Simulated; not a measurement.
# B2Fe2Ho, a composed functional: a self-consistent calculation at fixed positions

Program: an electronic-structure code (development build), plane waves with its own PAW datasets. The cell is strained, with displaced atoms. It was generated, and needn't be a real material.

## Input

Lengths are in Å, energies in eV and positions fractional. Keys for the starting density, mixing and convergence are left out.

```yaml
crystal:
  lattice:
    - [-0.05143, 3.384808, 0.0044]
    - [3.515245, -0.05143, 0.029377]
    - [1.692657, 1.66081, -4.880734]
  atoms:
    - { symbol: B, position: [0.386837, 0.400231, 0.237869] }
    - { symbol: B, position: [0.6166, 0.597069, 0.745962] }
    - { symbol: Fe, position: [0.793905, 0.271592, 0.483773] }
    - { symbol: Fe, position: [0.244136, 0.734572, 0.501203] }
    - { symbol: Ho, position: [0.990997, 0.006696, 0.020163] }
kpoints:
  mp_grid: { grid: [6, 5, 4], shift: [0.5, 0.0, 0.0] }
magnetization:
  spin_polarized: false
scf:
  occupations: { method: fermi_dirac }
  lower_state_search: "off"
hamiltonian:
  pseudopotentials: { kind: paw }
  xc:
    exchange: { pbe: { weight: 1.0, kappa: 1.116, mu: 0.2706 } }
    correlation: pbesol
basis:
  ecutwfc: 420
```

## Result

- Free energy: -20735.1074 eV per cell, -4147.0215 eV per atom (its zero depends on the PAW datasets)
- Energy extrapolated to zero smearing: -20734.7334 eV per cell
- Valence electrons: 59
- k-points at the start of the run: 60
- Spin: not polarised

Electrons near each atom are the smooth valence density's integral over a sphere (radii in Å: B 1.15, Fe 1.40, Ho 1.40). The spheres may overlap, only waves up to 11 Å⁻¹ are summed, and the values aren't ionic charges.

| Atom | Electrons |
|---|---|
| B 1 | 2.99 |
| B 2 | 2.91 |
| Fe 3 | 16.45 |
| Fe 4 | 16.43 |
| Ho 5 | 19.14 |

Long-wave Fourier components of the smooth valence density, as its integral over the cell times exp(-iG·r), in electrons:

| h k l | d, Å | Re | Im |
|---|---|---|---|
| 0 0 1 | 4.897 | -10.5 | -3.53 |
| 0 1 0 | 3.325 | 9.00 | -0.60 |
| 0 1 1 | 3.290 | 13.8 | -2.51 |
| 1 0 0 | 3.201 | 15.6 | 0.38 |
| 1 0 1 | 3.195 | 9.65 | -0.90 |
| 1 -1 0 | 2.474 | -6.49 | 3.14 |
| 0 0 2 | 2.449 | 29.0 | -1.23 |
| 0 1 -1 | 2.412 | 15.8 | 0.67 |
| 1 1 1 | 2.402 | -6.12 | 0.60 |
| 0 1 2 | 2.372 | 12.0 | -3.11 |
| 1 0 -1 | 2.353 | 8.06 | 2.64 |
| 1 0 2 | 2.346 | 13.1 | -2.06 |
| 1 -1 1 | 2.217 | 29.1 | -1.28 |
| 1 -1 -1 | 2.200 | 28.0 | -0.35 |

This state isn't known to be the ground state.
